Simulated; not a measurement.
# Ba4Zn2N4, PBE: a self-consistent calculation at fixed positions

Program: an electronic-structure code (development build), plane waves with its own PAW datasets. The cell is a slab in vacuum. It was generated, and needn't be a real material.

## Input

Lengths are in Å, energies in eV and positions fractional. Keys for the starting density, mixing and convergence are left out.

```yaml
crystal:
  lattice:
    - [4.142628, 0.0, 0.0]
    - [2.165674, -6.8705, 0.0]
    - [0.0, 0.0, 18.557094]
  atoms:
    - { symbol: Ba, position: [0.73792, 0.568026, 0.137401] }
    - { symbol: Ba, position: [0.822104, 0.412776, 0.34923] }
    - { symbol: Ba, position: [0.398592, 0.134284, 0.19257] }
    - { symbol: Ba, position: [0.510024, 0.985694, 0.41154] }
    - { symbol: Zn, position: [0.01892, 0.94611, 0.063319] }
    - { symbol: Zn, position: [0.122063, 0.791289, 0.273129] }
    - { symbol: "N", position: [0.916199, 0.203769, 0.084931] }
    - { symbol: "N", position: [0.977893, 0.039606, 0.297588] }
    - { symbol: "N", position: [0.192894, 0.669381, 0.026382] }
    - { symbol: "N", position: [0.277948, 0.523377, 0.233259] }
kpoints:
  mp_grid: { grid: [5, 3, 1], shift: [0.5, 0.5, 0.0] }
magnetization:
  spin_polarized: false
scf:
  occupations: { method: fermi_dirac }
  lower_state_search: "off"
hamiltonian:
  pseudopotentials: { kind: paw }
  xc: pbe
basis:
  ecutwfc: 420
```

## Result

- Free energy: -31969.3274 eV per cell, -3196.9327 eV per atom (its zero depends on the PAW datasets)
- Energy extrapolated to zero smearing: -31969.1582 eV per cell
- Valence electrons: 84
- k-points at the start of the run: 8
- Spin: not polarised

Electrons near each atom are the smooth valence density's integral over a sphere (radii in Å: Ba 1.40, Zn 1.40, N 1.02). The spheres may overlap, only waves up to 11 Å⁻¹ are summed, and the values aren't ionic charges.

| Atom | Electrons |
|---|---|
| Ba 1 | 7.41 |
| Ba 2 | 7.38 |
| Ba 3 | 7.40 |
| Ba 4 | 7.36 |
| Zn 5 | 11.64 |
| Zn 6 | 11.88 |
| N 7 | 4.61 |
| N 8 | 4.75 |
| N 9 | 4.35 |
| N 10 | 4.62 |

Long-wave Fourier components of the smooth valence density, as its integral over the cell times exp(-iG·r), in electrons:

| h k l | d, Å | Re | Im |
|---|---|---|---|
| 0 0 1 | 18.557 | 13.5 | -58.6 |
| 0 0 2 | 9.278 | -11.7 | -7.20 |
| 0 1 0 | 6.870 | 11.1 | 7.32 |
| 0 1 1 | 6.443 | 4.77 | -0.92 |
| 0 1 -1 | 6.443 | -3.12 | 9.05 |
| 0 0 3 | 6.186 | 9.86 | -9.56 |
| 0 1 2 | 5.522 | 5.88 | -0.01 |
| 0 1 -2 | 5.522 | 5.96 | -1.10 |
| 0 0 4 | 4.639 | 1.42 | -15.3 |
| 0 1 3 | 4.597 | -0.61 | -1.35 |
| 0 1 -3 | 4.597 | 9.34 | 14.6 |
| 1 1 0 | 3.981 | 17.3 | 1.86 |
| 1 0 0 | 3.951 | 17.4 | -6.15 |
| 1 1 1 | 3.893 | 13.9 | -8.14 |

This state isn't known to be the ground state.
